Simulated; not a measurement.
# Bi2Co2S8B2, a composed functional: a self-consistent calculation at fixed positions

Program: an electronic-structure code (development build), plane waves with its own PAW datasets. The cell is a known structure type with other elements put in, at an estimated volume. It was generated, and needn't be a real material.

## Input

Lengths are in Å, energies in eV and positions fractional. Keys for the starting density, mixing and convergence are left out.

```yaml
crystal:
  lattice:
    - [0.0, 5.92946934, 0.0]
    - [7.11504064, -2.96473467, 0.0]
    - [1.44350456, 0.0, -7.029692]
  atoms:
    - { symbol: Bi, position: [0.4535, 0.907, 0.2573] }
    - { symbol: Bi, position: [0.5465, 0.093, 0.7427] }
    - { symbol: Co, position: [0.81908, 0.63816, 0.69226] }
    - { symbol: Co, position: [0.18092, 0.36184, 0.30774] }
    - { symbol: S, position: [0.3411, 0.6822, 0.5497] }
    - { symbol: S, position: [0.6589, 0.3178, 0.4503] }
    - { symbol: S, position: [0.9657, 0.9314, 0.3195] }
    - { symbol: S, position: [0.0343, 0.0686, 0.6805] }
    - { symbol: S, position: [0.61098, 0.71916, 0.0688] }
    - { symbol: S, position: [0.89182, 0.28084, 0.9312] }
    - { symbol: S, position: [0.38902, 0.28084, 0.9312] }
    - { symbol: S, position: [0.10818, 0.71916, 0.0688] }
    - { symbol: B, position: [0.8969, 0.7938, 0.1556] }
    - { symbol: B, position: [0.1031, 0.2062, 0.8444] }
kpoints:
  mp_grid: { grid: [4, 3, 3], shift: [0.0, 0.0, 0.0] }
magnetization:
  spin_polarized: false
scf:
  occupations: { method: fermi_dirac }
  lower_state_search: "off"
hamiltonian:
  pseudopotentials: { kind: paw }
  xc: { exchange: { pbe: 0.68, rpbe: 0.32 }, correlation: pbe }
basis:
  ecutwfc: 420
```

## Result

- Free energy: -42590.2435 eV per cell, -3042.1603 eV per atom (its zero depends on the PAW datasets)
- Energy extrapolated to zero smearing: -42589.8316 eV per cell
- Valence electrons: 118
- k-points at the start of the run: 19
- Spin: not polarised

Electrons near each atom are the smooth valence density's integral over a sphere (radii in Å: Bi 1.40, Co 1.39, S 1.32, B 1.15). The spheres may overlap, only waves up to 11 Å⁻¹ are summed, and the values aren't ionic charges.

| Atom | Electrons |
|---|---|
| Bi 1 | 12.88 |
| Bi 2 | 12.88 |
| Co 3 | 15.64 |
| Co 4 | 15.64 |
| S 5 | 5.22 |
| S 6 | 5.22 |
| S 7 | 5.59 |
| S 8 | 5.59 |
| S 9 | 5.58 |
| S 10 | 5.58 |
| S 11 | 5.58 |
| S 12 | 5.58 |
| B 13 | 3.88 |
| B 14 | 3.88 |

Long-wave Fourier components of the smooth valence density, as its integral over the cell times exp(-iG·r), in electrons:

| h k l | d, Å | Re | Im |
|---|---|---|---|
| 0 0 1 | 7.030 | -5.08 | 0.00 |
| 0 1 0 | 6.970 | 3.62 | 0.00 |
| 0 1 1 | 5.537 | 7.48 | 0.00 |
| 1 0 0 | 5.456 | -2.14 | 0.00 |
| 1 -1 0 | 5.456 | -2.14 | 0.00 |
| 0 1 -1 | 4.516 | 1.54 | 0.00 |
| 1 0 1 | 4.485 | -25.5 | 0.00 |
| 1 -1 -1 | 4.485 | -25.5 | 0.00 |
| 1 0 -1 | 4.155 | 23.7 | 0.00 |
| 1 -1 1 | 4.155 | 23.7 | 0.00 |
| 1 1 0 | 3.657 | -27.2 | 0.00 |
| 1 -2 0 | 3.657 | -27.2 | 0.00 |
| 0 0 2 | 3.515 | -29.8 | 0.00 |
| 0 2 0 | 3.485 | -12.2 | 0.00 |

This state isn't known to be the ground state.
